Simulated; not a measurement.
# Cl2Sc2Cd3Pd3, PBE: a self-consistent calculation at fixed positions

Program: an electronic-structure code (development build), plane waves with its own PAW datasets. The cell is a stack of two films. It was generated, and needn't be a real material.

## Input

Lengths are in Å, energies in eV and positions fractional. Keys for the starting density, mixing and convergence are left out.

```yaml
crystal:
  lattice:
    - [3.370213, -0.007258, -0.051307]
    - [-0.907695, 3.416756, -0.002471]
    - [-0.292865, -0.090415, 18.998013]
  atoms:
    - { symbol: Cl, position: [0.030044, 0.37911, 0.086261] }
    - { symbol: Cl, position: [0.029128, 0.352914, 0.382412] }
    - { symbol: Sc, position: [0.665301, 0.685734, 0.300824] }
    - { symbol: Sc, position: [0.354774, 0.07882, 0.166238] }
    - { symbol: Cd, position: [0.437888, 0.328831, 0.6048] }
    - { symbol: Cd, position: [0.436237, 0.366709, 0.771332] }
    - { symbol: Cd, position: [0.445897, 0.356323, 0.932076] }
    - { symbol: Pd, position: [0.951015, 0.840838, 0.524059] }
    - { symbol: Pd, position: [0.918932, 0.845136, 0.690398] }
    - { symbol: Pd, position: [0.923391, 0.85164, 0.862624] }
kpoints:
  mp_grid: { grid: [6, 5, 1], shift: [0.5, 0.0, 0.5] }
magnetization:
  spin_polarized: false
scf:
  occupations: { method: cold, width: 0.0171 }
  lower_state_search: "off"
hamiltonian:
  pseudopotentials: { kind: paw }
  xc: pbe
basis:
  ecutwfc: 420
```

## Result

- Free energy: -52116.4243 eV per cell, -5211.6424 eV per atom (its zero depends on the PAW datasets)
- Energy extrapolated to zero smearing: -52116.4237 eV per cell
- Valence electrons: 150
- k-points at the start of the run: 15
- Spin: not polarised

Electrons near each atom are the smooth valence density's integral over a sphere (radii in Å: Cl 1.28, Sc 1.40, Cd 1.40, Pd 1.40). The spheres may overlap, only waves up to 11 Å⁻¹ are summed, and the values aren't ionic charges.

| Atom | Electrons |
|---|---|
| Cl 1 | 6.31 |
| Cl 2 | 6.25 |
| Sc 3 | 9.46 |
| Sc 4 | 9.57 |
| Cd 5 | 18.86 |
| Cd 6 | 18.85 |
| Cd 7 | 18.84 |
| Pd 8 | 17.10 |
| Pd 9 | 17.27 |
| Pd 10 | 17.35 |

Long-wave Fourier components of the smooth valence density, as its integral over the cell times exp(-iG·r), in electrons:

| h k l | d, Å | Re | Im |
|---|---|---|---|
| 0 0 1 | 18.991 | -4.70 | 44.8 |
| 0 0 2 | 9.495 | -9.59 | -0.95 |
| 0 0 3 | 6.330 | -7.12 | 20.7 |
| 0 0 4 | 4.748 | -13.2 | -2.39 |
| 0 0 5 | 3.798 | -15.6 | 22.6 |
| 0 1 0 | 3.415 | -6.01 | -6.44 |
| 0 1 -1 | 3.366 | -8.75 | -9.51 |
| 0 1 1 | 3.355 | -1.76 | -16.5 |
| 1 0 0 | 3.254 | -5.64 | -1.05 |
| 1 0 -1 | 3.225 | -12.6 | -3.45 |
| 0 1 -2 | 3.223 | 5.83 | 4.31 |
| 0 1 2 | 3.203 | -6.72 | -12.7 |
| 1 0 1 | 3.190 | -12.1 | -11.4 |
| 0 0 6 | 3.165 | -6.60 | 0.73 |

This state isn't known to be the ground state.
